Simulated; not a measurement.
# Tm2Mg3CNi3, r2SCAN: a self-consistent calculation at fixed positions

Program: an electronic-structure code (development build), plane waves with its own PAW datasets. The cell is a stack of two films. It was generated, and needn't be a real material.

## Input

Lengths are in Å, energies in eV and positions fractional. Keys for the starting density, mixing and convergence are left out.

```yaml
crystal:
  lattice:
    - [3.711877, 0.000588, 0.001949]
    - [-0.000588, -3.716378, 0.001196]
    - [0.006148, -0.003772, 11.721949]
  atoms:
    - { symbol: Tm, position: [0.051334, 0.673065, 0.072194] }
    - { symbol: Tm, position: [0.064069, 0.6842, 0.383376] }
    - { symbol: Mg, position: [0.505447, 0.185486, 0.244352] }
    - { symbol: Mg, position: [0.501212, 0.156421, 0.53482] }
    - { symbol: Mg, position: [0.714885, 0.559917, 0.726934] }
    - { symbol: C, position: [0.267047, 0.006463, 0.896224] }
    - { symbol: Ni, position: [0.732679, 0.044267, 0.886446] }
    - { symbol: Ni, position: [0.235741, 0.045533, 0.719116] }
    - { symbol: Ni, position: [0.206854, 0.533199, 0.880994] }
kpoints:
  mp_grid: { grid: [5, 5, 2], shift: [0.5, 0.5, 0.5] }
magnetization:
  spin_polarized: false
scf:
  occupations: { method: fermi_dirac }
  lower_state_search: standard
hamiltonian:
  pseudopotentials: { kind: paw }
  xc: r2scan
basis:
  ecutwfc: 500
```

## Result

- Free energy: -49409.5482 eV per cell, -5489.9498 eV per atom (its zero depends on the PAW datasets)
- Energy extrapolated to zero smearing: -49409.1981 eV per cell
- Valence electrons: 134
- k-points at the start of the run: 25
- Spin: not polarised

Electrons near each atom are the smooth valence density's integral over a sphere (radii in Å: Tm 1.40, Mg 1.40, C 1.06, Ni 1.38). The spheres may overlap, only waves up to 11 Å⁻¹ are summed, and the values aren't ionic charges.

| Atom | Electrons |
|---|---|
| Tm 1 | 20.99 |
| Tm 2 | 20.94 |
| Mg 3 | 9.03 |
| Mg 4 | 9.05 |
| Mg 5 | 9.22 |
| C 6 | 4.15 |
| Ni 7 | 18.38 |
| Ni 8 | 17.74 |
| Ni 9 | 18.50 |

Long-wave Fourier components of the smooth valence density, as its integral over the cell times exp(-iG·r), in electrons:

| h k l | d, Å | Re | Im |
|---|---|---|---|
| 0 0 1 | 11.722 | 18.9 | 20.6 |
| 0 0 2 | 5.861 | -5.58 | 27.3 |
| 0 0 3 | 3.907 | 0.30 | -11.8 |
| 0 1 0 | 3.716 | 1.84 | 15.5 |
| 1 0 0 | 3.712 | 18.9 | -21.8 |
| 0 1 1 | 3.543 | 7.95 | 21.4 |
| 0 1 -1 | 3.542 | -19.0 | -6.41 |
| 1 0 1 | 3.540 | 13.6 | -10.3 |
| 1 0 -1 | 3.538 | 9.51 | 11.0 |
| 0 1 2 | 3.139 | -15.0 | 8.67 |
| 0 1 -2 | 3.138 | -2.67 | 15.9 |
| 1 0 2 | 3.137 | 13.0 | 10.5 |
| 1 0 -2 | 3.134 | 11.1 | -5.83 |
| 0 0 4 | 2.930 | -20.2 | 4.30 |

This state isn't known to be the ground state.
